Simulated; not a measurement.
# Pu2B4, PBE with spin-orbit coupling: a self-consistent calculation at fixed positions

Program: an electronic-structure code (development build), plane waves with its own PAW datasets. The cell matches entry 2310089 of the Crystallography Open Database, at 1.020 times its volume per atom.

## Input

Lengths are in Å, energies in eV and positions fractional. Keys for the starting density, mixing and convergence are left out.

```yaml
crystal:
  lattice:
    - [1.60042606, 2.77201846, 0.0]
    - [-1.60042606, 2.77201846, 3.92557336]
    - [3.20085212, 0.0, 3.92557336]
  atoms:
    - { symbol: Pu, position: [0.0, 0.0, 0.0], spin: 5, spin_axis: [0.63194, 0.0, 0.77502] }
    - { symbol: Pu, position: [0.5, 0.5, 0.5], spin: -5, spin_axis: [0.63194, 0.0, 0.77502] }
    - { symbol: B, position: [0.25, 0.4167, 0.0833] }
    - { symbol: B, position: [0.75, 0.9167, 0.5833] }
    - { symbol: B, position: [0.24995, 0.08335, 0.41665] }
    - { symbol: B, position: [0.74995, 0.58335, 0.91665] }
kpoints:
  mp_grid: { grid: [6, 4, 4], shift: [0.5, 0.0, 0.0] }
magnetization:
  noncollinear: true
  spin_orbit: true
scf:
  occupations: { method: fermi_dirac }
hamiltonian:
  pseudopotentials: { kind: paw_fr }
  xc: pbe
basis:
  ecutwfc: 420
```

## Result

- Free energy: -30966.2606 eV per cell, -5161.0434 eV per atom (its zero depends on the PAW datasets)
- Energy extrapolated to zero smearing: -30966.1282 eV per cell
- Valence electrons: 44
- k-points at the start of the run: 48
- Spin: spinor wavefunctions
- Total spin moment of the cell: about (0.0, 0.0, 0.0) μB

Electrons near each atom are the smooth valence density's integral over a sphere (radii in Å: Pu 1.40, B 1.15). The spheres may overlap, only waves up to 11 Å⁻¹ are summed, and the values aren't ionic charges. The spin moments are the program's own, under a smooth weight round each atom that overlaps its neighbours', so an atom can show some of a neighbour's spin and they needn't add up to the total.

| Atom | Electrons | Spin moment (x, y, z), μB |
|---|---|---|
| Pu 1 | 13.48 | 2.67, -1.71, 0.00 |
| Pu 2 | 13.48 | -2.67, 1.71, 0.00 |
| B 3 | 3.12 | 0.00, 0.00, 0.00 |
| B 4 | 3.12 | 0.00, 0.00, 0.00 |
| B 5 | 3.12 | 0.00, 0.00, 0.00 |
| B 6 | 3.12 | 0.00, 0.00, 0.00 |

Long-wave Fourier components of the smooth valence density, as the integral over the cell of the density times exp(-iG·r), in electrons:

| h k l | d, Å | Re | Im |
|---|---|---|---|
| 0 1 1 | 3.926 | 12.1 | 0.00 |
| 0 1 -1 | 2.772 | 10.6 | 0.00 |
| 1 0 1 | 2.772 | 10.6 | 0.00 |
| 1 1 0 | 2.772 | 10.6 | 0.00 |
| 0 0 2 | 2.264 | 10.6 | 0.00 |
| 0 2 0 | 2.264 | 10.6 | 0.00 |
| 1 1 2 | 2.264 | 10.7 | 0.00 |
| 1 -1 0 | 2.264 | 10.7 | 0.00 |
| 1 0 -1 | 2.264 | 10.7 | 0.00 |
| 1 2 1 | 2.264 | 10.7 | 0.00 |
| 0 2 2 | 1.963 | 8.26 | 0.00 |
| 0 1 3 | 1.602 | 2.91 | 0.00 |
| 0 3 1 | 1.602 | 2.91 | 0.00 |
| 1 2 3 | 1.602 | 2.94 | 0.00 |

This state isn't known to be the ground state. An open f shell has many self-consistent states, and a run often ends in a higher one.
